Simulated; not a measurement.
# Zn2O12Ge2, a composed functional: a self-consistent calculation at fixed positions

Program: an electronic-structure code (development build), plane waves with its own PAW datasets. The cell is a slab in vacuum. It was generated, and needn't be a real material.

## Input

Lengths are in Å, energies in eV and positions fractional. Keys for the starting density, mixing and convergence are left out.

```yaml
crystal:
  lattice:
    - [7.003083, 0.0, 0.0]
    - [0.366628, -5.052718, 0.0]
    - [0.0, 0.0, 15.015894]
  atoms:
    - { symbol: Zn, position: [0.948527, 0.533694, 0.148601] }
    - { symbol: Zn, position: [0.456602, 0.054216, 0.303414] }
    - { symbol: O, position: [0.167282, 0.096749, 0.037256] }
    - { symbol: O, position: [0.646959, 0.589116, 0.202788] }
    - { symbol: O, position: [0.859027, 0.380304, 0.020752] }
    - { symbol: O, position: [0.350708, 0.917774, 0.171824] }
    - { symbol: O, position: [0.552833, 0.682215, 0.045982] }
    - { symbol: O, position: [0.059295, 0.175802, 0.206555] }
    - { symbol: O, position: [0.233327, 0.536344, 0.075705] }
    - { symbol: O, position: [0.736369, 0.028726, 0.237454] }
    - { symbol: O, position: [0.543869, 0.238068, 0.113311] }
    - { symbol: O, position: [0.020802, 0.73534, 0.268442] }
    - { symbol: O, position: [0.834709, 0.920115, 0.083388] }
    - { symbol: O, position: [0.325898, 0.409244, 0.247322] }
    - { symbol: Ge, position: [0.452011, 0.546248, 0.143595] }
    - { symbol: Ge, position: [0.937753, 0.052159, 0.300544] }
kpoints:
  mp_grid: { grid: [3, 4, 1], shift: [0.0, 0.5, 0.0] }
magnetization:
  spin_polarized: false
scf:
  occupations: { method: fermi_dirac }
  lower_state_search: "off"
hamiltonian:
  pseudopotentials: { kind: paw }
  xc: { exchange: rpbe, correlation: lda }
basis:
  ecutwfc: 420
```

## Result

- Free energy: -22274.3263 eV per cell, -1392.1454 eV per atom (its zero depends on the PAW datasets)
- Energy extrapolated to zero smearing: -22273.9551 eV per cell
- Valence electrons: 124
- k-points at the start of the run: 6
- Spin: not polarised

Electrons near each atom are the smooth valence density's integral over a sphere (radii in Å: Zn 1.40, O 0.95, Ge 1.40). The spheres may overlap, only waves up to 11 Å⁻¹ are summed, and the values aren't ionic charges.

| Atom | Electrons |
|---|---|
| Zn 1 | 11.01 |
| Zn 2 | 10.81 |
| O 3 | 5.05 |
| O 4 | 5.65 |
| O 5 | 5.14 |
| O 6 | 5.36 |
| O 7 | 5.37 |
| O 8 | 5.52 |
| O 9 | 5.42 |
| O 10 | 5.58 |
| O 11 | 5.46 |
| O 12 | 5.61 |
| O 13 | 5.12 |
| O 14 | 5.46 |
| Ge 15 | 15.70 |
| Ge 16 | 14.46 |

Long-wave Fourier components of the smooth valence density, as its integral over the cell times exp(-iG·r), in electrons:

| h k l | d, Å | Re | Im |
|---|---|---|---|
| 0 0 1 | 15.016 | 45.9 | -91.9 |
| 0 0 2 | 7.508 | -32.8 | -41.6 |
| 1 0 0 | 6.985 | -0.34 | 1.48 |
| 1 0 1 | 6.333 | -2.88 | 0.74 |
| 1 0 -1 | 6.333 | -4.13 | -0.77 |
| 1 0 2 | 5.114 | -2.80 | 8.32 |
| 1 0 -2 | 5.114 | 0.47 | -8.67 |
| 0 1 0 | 5.053 | 0.23 | -2.78 |
| 0 0 3 | 5.005 | -4.76 | 3.13 |
| 0 1 1 | 4.789 | -21.1 | -2.04 |
| 0 1 -1 | 4.789 | -17.3 | 7.99 |
| 1 1 0 | 4.242 | 5.74 | 0.71 |
| 0 1 2 | 4.192 | -6.32 | 29.9 |
| 0 1 -2 | 4.192 | -20.8 | -25.7 |

This state isn't known to be the ground state.
